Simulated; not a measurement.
# Pr3B18, a composed functional: a self-consistent calculation at fixed positions

Program: an electronic-structure code (development build), plane waves with its own PAW datasets. The cell is a slab in vacuum. It was generated, and needn't be a real material.

## Input

Lengths are in Å, energies in eV and positions fractional. Keys for the starting density, mixing and convergence are left out.

```yaml
crystal:
  lattice:
    - [4.089994, 0.0, 0.0]
    - [0.060793, 4.12689, 0.0]
    - [0.0, 0.0, 22.594073]
  atoms:
    - { symbol: Pr, position: [0.004383, 0.002381, 0.011] }
    - { symbol: Pr, position: [0.999386, 0.955151, 0.196118] }
    - { symbol: Pr, position: [0.950078, 0.921965, 0.38023] }
    - { symbol: B, position: [0.468985, 0.46389, 0.052087] }
    - { symbol: B, position: [0.471387, 0.490782, 0.237782] }
    - { symbol: B, position: [0.481955, 0.396026, 0.428001] }
    - { symbol: B, position: [0.482733, 0.463236, 0.161653] }
    - { symbol: B, position: [0.476652, 0.43652, 0.346327] }
    - { symbol: B, position: [0.416566, 0.399799, 0.534195] }
    - { symbol: B, position: [0.208016, 0.498842, 0.105532] }
    - { symbol: B, position: [0.147863, 0.455233, 0.293319] }
    - { symbol: B, position: [0.164584, 0.410919, 0.479635] }
    - { symbol: B, position: [0.796952, 0.473219, 0.109972] }
    - { symbol: B, position: [0.779032, 0.433259, 0.287518] }
    - { symbol: B, position: [0.716864, 0.391191, 0.475569] }
    - { symbol: B, position: [0.462098, 0.193682, 0.108525] }
    - { symbol: B, position: [0.487761, 0.135763, 0.293072] }
    - { symbol: B, position: [0.466883, 0.110194, 0.478642] }
    - { symbol: B, position: [0.496164, 0.781632, 0.109916] }
    - { symbol: B, position: [0.457962, 0.728663, 0.293882] }
    - { symbol: B, position: [0.446398, 0.692604, 0.4778] }
kpoints:
  mp_grid: { grid: [5, 4, 1], shift: [0.0, 0.5, 0.0] }
magnetization:
  spin_polarized: false
scf:
  occupations: { method: fermi_dirac, width: 0.0162 }
  lower_state_search: "off"
hamiltonian:
  pseudopotentials: { kind: paw }
  xc:
    exchange: { pbe: { weight: 1.0, kappa: 0.896, mu: 0.1493 } }
    correlation: pbesol
basis:
  ecutwfc: 420
```

## Result

- Free energy: -23381.8995 eV per cell, -1113.4238 eV per atom (its zero depends on the PAW datasets)
- Energy extrapolated to zero smearing: -23381.8662 eV per cell
- Valence electrons: 93
- k-points at the start of the run: 10
- Spin: not polarised

Electrons near each atom are the smooth valence density's integral over a sphere (radii in Å: Pr 1.40, B 1.15). The spheres may overlap, only waves up to 11 Å⁻¹ are summed, and the values aren't ionic charges.

| Atom | Electrons |
|---|---|
| Pr 1 | 10.34 |
| Pr 2 | 10.39 |
| Pr 3 | 10.35 |
| B 4 | 3.25 |
| B 5 | 3.55 |
| B 6 | 3.92 |
| B 7 | 3.68 |
| B 8 | 3.42 |
| B 9 | 3.08 |
| B 10 | 3.92 |
| B 11 | 3.60 |
| B 12 | 3.61 |
| B 13 | 3.44 |
| B 14 | 3.75 |
| B 15 | 3.98 |
| B 16 | 3.77 |
| B 17 | 3.41 |
| B 18 | 3.75 |
| B 19 | 3.53 |
| B 20 | 3.78 |
| B 21 | 3.69 |

Long-wave Fourier components of the smooth valence density, as its integral over the cell times exp(-iG·r), in electrons:

| h k l | d, Å | Re | Im |
|---|---|---|---|
| 0 0 1 | 22.594 | -0.68 | -51.7 |
| 0 0 2 | 11.297 | 8.37 | -0.65 |
| 0 0 3 | 7.531 | -0.50 | -13.0 |
| 0 0 4 | 5.649 | 6.84 | 0.08 |
| 0 0 5 | 4.519 | 1.84 | -2.30 |
| 0 1 0 | 4.127 | 3.40 | -1.26 |
| 1 0 0 | 4.090 | 3.11 | -1.88 |
| 0 1 1 | 4.060 | 8.57 | -0.03 |
| 0 1 -1 | 4.060 | 5.09 | 3.06 |
| 1 0 1 | 4.024 | 8.04 | -2.91 |
| 1 0 -1 | 4.024 | 7.66 | 1.39 |
| 0 1 2 | 3.876 | 0.00 | -1.43 |
| 0 1 -2 | 3.876 | 2.20 | -6.52 |
| 1 0 2 | 3.845 | -3.26 | 0.68 |

This state isn't known to be the ground state.
